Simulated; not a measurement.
# Ga2H2I2, r2SCAN: a self-consistent calculation at fixed positions

Program: an electronic-structure code (development build), plane waves with its own PAW datasets. The cell is a known structure type with other elements put in, at an estimated volume, with no exact symmetry. It was generated, and needn't be a real material.

## Input

Lengths are in Å, energies in eV and positions fractional. Keys for the starting density, mixing and convergence are left out.

```yaml
crystal:
  lattice:
    - [4.32208439, 0.0009866, -0.00225879]
    - [0.0009866, 4.32426029, 0.02527109]
    - [-0.00367977, 0.04117749, 7.01216782]
  atoms:
    - { symbol: Ga, position: [0.027511, 0.494001, 0.183398] }
    - { symbol: Ga, position: [0.466414, 0.996532, 0.817292] }
    - { symbol: H, position: [0.030529, 0.984523, 0.964937] }
    - { symbol: H, position: [0.507593, 0.467308, 0.018526] }
    - { symbol: I, position: [0.941027, 0.554343, 0.67694] }
    - { symbol: I, position: [0.449636, 0.054428, 0.3394] }
kpoints:
  mp_grid: { grid: [4, 4, 3], shift: [0.0, 0.5, 0.0] }
magnetization:
  spin_polarized: false
scf:
  occupations: { method: fermi_dirac }
  lower_state_search: "off"
hamiltonian:
  pseudopotentials: { kind: paw }
  xc: r2scan
basis:
  ecutwfc: 500
```

## Result

- Free energy: -22665.6883 eV per cell, -3777.6147 eV per atom (its zero depends on the PAW datasets)
- Energy extrapolated to zero smearing: -22665.6251 eV per cell
- Valence electrons: 62
- k-points at the start of the run: 24
- Spin: not polarised

Electrons near each atom are the smooth valence density's integral over a sphere (radii in Å: Ga 1.40, H 0.66, I 1.40). The spheres may overlap, only waves up to 11 Å⁻¹ are summed, and the values aren't ionic charges.

| Atom | Electrons |
|---|---|
| Ga 1 | 11.53 |
| Ga 2 | 11.51 |
| H 3 | 0.52 |
| H 4 | 0.52 |
| I 5 | 15.05 |
| I 6 | 15.06 |

Long-wave Fourier components of the smooth valence density, as its integral over the cell times exp(-iG·r), in electrons:

| h k l | d, Å | Re | Im |
|---|---|---|---|
| 0 0 1 | 7.012 | -3.29 | 0.82 |
| 0 1 0 | 4.324 | -0.02 | -0.26 |
| 1 0 0 | 4.322 | -0.17 | -3.49 |
| 0 1 1 | 3.700 | -8.44 | -0.86 |
| 1 0 -1 | 3.681 | 7.62 | -3.49 |
| 1 0 1 | 3.678 | -5.49 | 0.24 |
| 0 1 -1 | 3.661 | 6.43 | 1.22 |
| 0 0 2 | 3.506 | -23.3 | 1.41 |
| 1 1 0 | 3.058 | -37.0 | -0.88 |
| 1 -1 0 | 3.056 | -32.3 | -13.2 |
| 1 -1 -1 | 2.811 | -2.36 | 5.63 |
| 1 1 1 | 2.811 | 6.90 | -0.56 |
| 1 1 -1 | 2.795 | 0.13 | -0.08 |
| 1 -1 1 | 2.792 | 5.21 | 5.48 |

This state isn't known to be the ground state.
